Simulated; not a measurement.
# Sc6P6Co4, r2SCAN: a self-consistent calculation at fixed positions

Program: an electronic-structure code (development build), plane waves with its own PAW datasets. The cell is a known structure type with other elements put in, then strained and with its atoms displaced. It was generated, and needn't be a real material.

## Input

Lengths are in Å, energies in eV and positions fractional. Keys for the starting density, mixing and convergence are left out.

```yaml
crystal:
  lattice:
    - [3.988363, 0.00572, 0.003564]
    - [1.987218, -4.854274, 0.000231]
    - [-0.011575, -0.004137, -12.95449]
  atoms:
    - { symbol: Sc, position: [0.119703, 0.722701, 0.751542] }
    - { symbol: Sc, position: [0.87207, 0.286342, 0.251936] }
    - { symbol: P, position: [0.836978, 0.309324, 0.749493] }
    - { symbol: P, position: [0.146172, 0.705954, 0.252113] }
    - { symbol: P, position: [0.118972, 0.765909, 0.958098] }
    - { symbol: P, position: [0.880929, 0.238471, 0.452056] }
    - { symbol: P, position: [0.861298, 0.23247, 0.045441] }
    - { symbol: P, position: [0.111425, 0.77206, 0.540079] }
    - { symbol: Sc, position: [0.425455, 0.150227, 0.891679] }
    - { symbol: Sc, position: [0.580738, 0.844983, 0.382565] }
    - { symbol: Sc, position: [0.570014, 0.840095, 0.1111] }
    - { symbol: Sc, position: [0.416338, 0.184211, 0.608862] }
    - { symbol: Co, position: [0.659904, 0.596183, 0.910401] }
    - { symbol: Co, position: [0.271427, 0.418381, 0.412136] }
    - { symbol: Co, position: [0.267697, 0.423885, 0.092611] }
    - { symbol: Co, position: [0.687537, 0.589137, 0.59301] }
kpoints:
  mp_grid: { grid: [5, 4, 2], shift: [0.5, 0.5, 0.5] }
magnetization:
  spin_polarized: false
scf:
  occupations: { method: fermi_dirac }
  lower_state_search: "off"
hamiltonian:
  pseudopotentials: { kind: paw }
  xc: r2scan
basis:
  ecutwfc: 500
```

## Result

- Free energy: -37942.0659 eV per cell, -2371.3791 eV per atom (its zero depends on the PAW datasets)
- Energy extrapolated to zero smearing: -37941.8885 eV per cell
- Valence electrons: 164
- k-points at the start of the run: 20
- Spin: not polarised

Electrons near each atom are the smooth valence density's integral over a sphere (radii in Å: Sc 1.40, P 1.39, Co 1.39). The spheres may overlap, only waves up to 11 Å⁻¹ are summed, and the values aren't ionic charges.

| Atom | Electrons |
|---|---|
| Sc 1 | 9.53 |
| Sc 2 | 9.59 |
| P 3 | 4.68 |
| P 4 | 4.72 |
| P 5 | 5.01 |
| P 6 | 4.94 |
| P 7 | 4.85 |
| P 8 | 4.84 |
| Sc 9 | 9.55 |
| Sc 10 | 9.56 |
| Sc 11 | 9.55 |
| Sc 12 | 9.55 |
| Co 13 | 17.10 |
| Co 14 | 17.13 |
| Co 15 | 17.03 |
| Co 16 | 17.01 |

Long-wave Fourier components of the smooth valence density, as its integral over the cell times exp(-iG·r), in electrons:

| h k l | d, Å | Re | Im |
|---|---|---|---|
| 0 0 1 | 12.954 | 0.13 | -0.72 |
| 0 0 2 | 6.477 | 19.5 | 0.09 |
| 0 1 0 | 4.857 | -37.9 | 1.96 |
| 0 1 1 | 4.549 | -10.6 | 2.10 |
| 0 1 -1 | 4.547 | 13.3 | 2.26 |
| 0 0 3 | 4.318 | 0.78 | 0.38 |
| 0 1 2 | 3.887 | -12.7 | 2.26 |
| 0 1 -2 | 3.885 | -10.9 | -2.76 |
| 1 0 0 | 3.693 | -21.5 | -2.59 |
| 1 1 0 | 3.686 | -19.3 | -1.00 |
| 1 0 -1 | 3.554 | 8.84 | 4.11 |
| 1 0 1 | 3.550 | -13.6 | -5.15 |
| 1 1 -1 | 3.546 | -7.70 | -5.67 |
| 1 1 1 | 3.544 | 10.8 | 2.88 |

This state isn't known to be the ground state.
